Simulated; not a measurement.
# S4RuInCd, PBE: a self-consistent calculation at fixed positions

Program: an electronic-structure code (development build), plane waves with its own PAW datasets. The cell is a known structure type with other elements put in, at an estimated volume. It was generated, and needn't be a real material.

## Input

Lengths are in Å, energies in eV and positions fractional. Keys for the starting density, mixing and convergence are left out.

```yaml
crystal:
  lattice:
    - [3.932785, 0.0, 0.0]
    - [-1.966392, 3.405892, 0.0]
    - [0.0, 0.0, 12.782806]
  atoms:
    - { symbol: S, position: [0.0, 0.0, 0.342] }
    - { symbol: S, position: [0.3333, 0.6667, 0.102] }
    - { symbol: Ru, position: [0.3333, 0.6667, 0.286] }
    - { symbol: In, position: [0.3333, 0.6667, 0.804] }
    - { symbol: Cd, position: [0.0, 0.0, 0.537] }
    - { symbol: S, position: [0.6667, 0.3333, 0.923] }
    - { symbol: S, position: [0.3333, 0.6667, 0.611] }
kpoints:
  mp_grid: { grid: [5, 5, 2], shift: [0.0, 0.0, 0.0] }
magnetization:
  spin_polarized: false
scf:
  occupations: { method: methfessel_paxton, width: 0.0188 }
  lower_state_search: "off"
hamiltonian:
  pseudopotentials: { kind: paw }
  xc: pbe
basis:
  ecutwfc: 420
```

## Result

- Free energy: -23339.2983 eV per cell, -3334.1855 eV per atom (its zero depends on the PAW datasets)
- Energy extrapolated to zero smearing: -23339.2982 eV per cell
- Valence electrons: 73
- k-points at the start of the run: 18
- Spin: not polarised

Electrons near each atom are the smooth valence density's integral over a sphere (radii in Å: S 1.32, Ru 1.40, In 1.40, Cd 1.40). The spheres may overlap, only waves up to 11 Å⁻¹ are summed, and the values aren't ionic charges.

| Atom | Electrons |
|---|---|
| S 1 | 5.48 |
| S 2 | 5.01 |
| Ru 3 | 15.04 |
| In 4 | 11.35 |
| Cd 5 | 18.89 |
| S 6 | 5.05 |
| S 7 | 5.48 |

Long-wave Fourier components of the smooth valence density, as its integral over the cell times exp(-iG·r), in electrons:

| h k l | d, Å | Re | Im |
|---|---|---|---|
| 0 0 1 | 12.783 | -16.0 | -0.77 |
| 0 0 2 | 6.391 | -2.13 | 4.01 |
| 0 0 3 | 4.261 | -7.85 | 17.9 |
| 0 1 0 | 3.406 | 3.46 | 19.1 |
| 1 0 0 | 3.406 | 3.46 | -19.1 |
| 1 -1 0 | 3.406 | 3.45 | 19.1 |
| 0 1 1 | 3.291 | -13.8 | -0.78 |
| 0 1 -1 | 3.291 | -20.1 | -3.16 |
| 1 0 1 | 3.291 | -20.1 | 3.16 |
| 1 0 -1 | 3.291 | -13.8 | 0.78 |
| 1 -1 1 | 3.291 | -13.8 | -0.78 |
| 1 -1 -1 | 3.291 | -20.1 | -3.16 |
| 0 0 4 | 3.196 | 7.87 | -29.0 |
| 0 1 2 | 3.006 | 15.5 | -19.5 |

This state isn't known to be the ground state.
